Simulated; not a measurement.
# Gd6Br5C3, PBE: a self-consistent calculation at fixed positions

Program: an electronic-structure code (development build), plane waves with its own PAW datasets. The cell is a known structure type with other elements put in, then strained and with its atoms displaced. It was generated, and needn't be a real material.

## Input

Lengths are in Å, energies in eV and positions fractional. Keys for the starting density, mixing and convergence are left out.

```yaml
crystal:
  lattice:
    - [0.001357, 3.829212, -0.008114]
    - [8.648286, -1.911543, -0.000577]
    - [-0.411438, 1.936559, -10.413676]
  atoms:
    - { symbol: Gd, position: [0.700548, 0.821783, 0.462403] }
    - { symbol: Gd, position: [0.255965, 0.178392, 0.554423] }
    - { symbol: Br, position: [0.633435, 0.374138, 0.128142] }
    - { symbol: Br, position: [0.362022, 0.611174, 0.856655] }
    - { symbol: Br, position: [0.239437, 0.754017, 0.280371] }
    - { symbol: Br, position: [0.746193, 0.235555, 0.760129] }
    - { symbol: Gd, position: [0.046385, 0.458601, 0.341273] }
    - { symbol: Gd, position: [0.948259, 0.569001, 0.65293] }
    - { symbol: C, position: [0.11938, 0.882749, 0.639271] }
    - { symbol: C, position: [0.935571, 0.13596, 0.38482] }
    - { symbol: C, position: [0.478973, 0.514324, 0.503186] }
    - { symbol: Br, position: [0.005763, 0.988775, 0.992179] }
    - { symbol: Gd, position: [0.425369, 0.068518, 0.215266] }
    - { symbol: Gd, position: [0.511466, 0.93595, 0.792957] }
kpoints:
  mp_grid: { grid: [5, 2, 2], shift: [0.0, 0.5, 0.0] }
magnetization:
  spin_polarized: false
scf:
  occupations: { method: fermi_dirac }
  lower_state_search: "off"
hamiltonian:
  pseudopotentials: { kind: paw }
  xc: pbe
basis:
  ecutwfc: 420
```

## Result

- Free energy: -70633.2371 eV per cell, -5045.2312 eV per atom (its zero depends on the PAW datasets)
- Energy extrapolated to zero smearing: -70630.7982 eV per cell
- Valence electrons: 155
- k-points at the start of the run: 10
- Spin: not polarised

Electrons near each atom are the smooth valence density's integral over a sphere (radii in Å: Gd 1.40, Br 1.40, C 1.06). The spheres may overlap, only waves up to 11 Å⁻¹ are summed, and the values aren't ionic charges.

| Atom | Electrons |
|---|---|
| Gd 1 | 15.89 |
| Gd 2 | 15.89 |
| Br 3 | 6.13 |
| Br 4 | 6.15 |
| Br 5 | 6.31 |
| Br 6 | 6.23 |
| Gd 7 | 15.88 |
| Gd 8 | 15.89 |
| C 9 | 3.51 |
| C 10 | 3.49 |
| C 11 | 3.52 |
| Br 12 | 6.20 |
| Gd 13 | 15.87 |
| Gd 14 | 16.00 |

Long-wave Fourier components of the smooth valence density, as its integral over the cell times exp(-iG·r), in electrons:

| h k l | d, Å | Re | Im |
|---|---|---|---|
| 0 0 1 | 10.410 | -38.4 | 2.53 |
| 0 1 0 | 8.642 | 12.9 | 2.33 |
| 0 1 -1 | 6.781 | 22.0 | -5.61 |
| 0 1 1 | 6.526 | -1.01 | -0.91 |
| 0 0 2 | 5.205 | -15.1 | 1.29 |
| 0 1 -2 | 4.538 | 11.8 | 1.12 |
| 0 1 2 | 4.384 | -13.5 | 1.13 |
| 0 2 0 | 4.321 | 21.0 | -4.59 |
| 0 2 -1 | 4.047 | 7.23 | 5.58 |
| 0 2 1 | 3.937 | 14.2 | 2.41 |
| 1 -1 1 | 3.687 | -13.1 | -3.71 |
| 1 0 0 | 3.683 | -3.08 | -6.37 |
| 1 0 1 | 3.678 | -21.0 | -0.47 |
| 1 -1 0 | 3.671 | -18.0 | -3.25 |

This state isn't known to be the ground state.
